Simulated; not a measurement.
# Hf3Si6, a composed functional: a self-consistent calculation at fixed positions

Program: an electronic-structure code (development build), plane waves with its own PAW datasets. The cell is a known structure type with other elements put in, at an estimated volume. It was generated, and needn't be a real material.

## Input

Lengths are in Å, energies in eV and positions fractional. Keys for the starting density, mixing and convergence are left out.

```yaml
crystal:
  lattice:
    - [2.487362, 4.308234, 0.0]
    - [-2.487362, 4.308234, 0.0]
    - [0.0, 0.0, 7.675806]
  atoms:
    - { symbol: Hf, position: [0.5, 0.5, 0.5] }
    - { symbol: Hf, position: [0.5, 0.0, 0.83333] }
    - { symbol: Hf, position: [0.0, 0.5, 0.16667] }
    - { symbol: Si, position: [0.167, 0.167, 0.5] }
    - { symbol: Si, position: [0.833, 0.334, 0.83333] }
    - { symbol: Si, position: [0.666, 0.167, 0.16667] }
    - { symbol: Si, position: [0.833, 0.833, 0.5] }
    - { symbol: Si, position: [0.167, 0.666, 0.83333] }
    - { symbol: Si, position: [0.334, 0.833, 0.16667] }
kpoints:
  mp_grid: { grid: [4, 4, 3], shift: [0.0, 0.0, 0.5] }
magnetization:
  spin_polarized: false
scf:
  occupations: { method: fermi_dirac }
  lower_state_search: "off"
hamiltonian:
  pseudopotentials: { kind: paw }
  xc: { exchange: r2scan, correlation: pbe }
basis:
  ecutwfc: 500
```

## Result

- Free energy: -51029.0175 eV per cell, -5669.8908 eV per atom (its zero depends on the PAW datasets)
- Energy extrapolated to zero smearing: -51028.9478 eV per cell
- Valence electrons: 102
- k-points at the start of the run: 8
- Spin: not polarised

Electrons near each atom are the smooth valence density's integral over a sphere (radii in Å: Hf 1.40, Si 1.40). The spheres may overlap, only waves up to 11 Å⁻¹ are summed, and the values aren't ionic charges.

| Atom | Electrons |
|---|---|
| Hf 1 | 23.90 |
| Hf 2 | 23.90 |
| Hf 3 | 23.90 |
| Si 4 | 3.22 |
| Si 5 | 3.22 |
| Si 6 | 3.22 |
| Si 7 | 3.22 |
| Si 8 | 3.22 |
| Si 9 | 3.22 |

Long-wave Fourier components of the smooth valence density, as its integral over the cell times exp(-iG·r), in electrons:

| h k l | d, Å | Re | Im |
|---|---|---|---|
| 1 1 0 | 4.308 | -18.8 | 0.00 |
| 0 1 0 | 4.308 | -18.8 | 0.00 |
| 1 0 0 | 4.308 | -18.8 | 0.00 |
| 1 1 1 | 3.757 | -35.9 | 0.00 |
| 1 1 -1 | 3.757 | -35.9 | 0.00 |
| 0 1 1 | 3.757 | 18.0 | 31.1 |
| 0 1 -1 | 3.757 | 18.0 | -31.1 |
| 1 0 1 | 3.757 | 18.0 | -31.1 |
| 1 0 -1 | 3.757 | 18.0 | 31.1 |
| 0 1 2 | 2.866 | -15.9 | 27.6 |
| 0 1 -2 | 2.866 | -15.9 | -27.6 |
| 1 0 2 | 2.866 | -15.9 | -27.6 |
| 1 0 -2 | 2.866 | -15.9 | 27.6 |
| 1 1 2 | 2.866 | 31.8 | 0.00 |

This state isn't known to be the ground state.
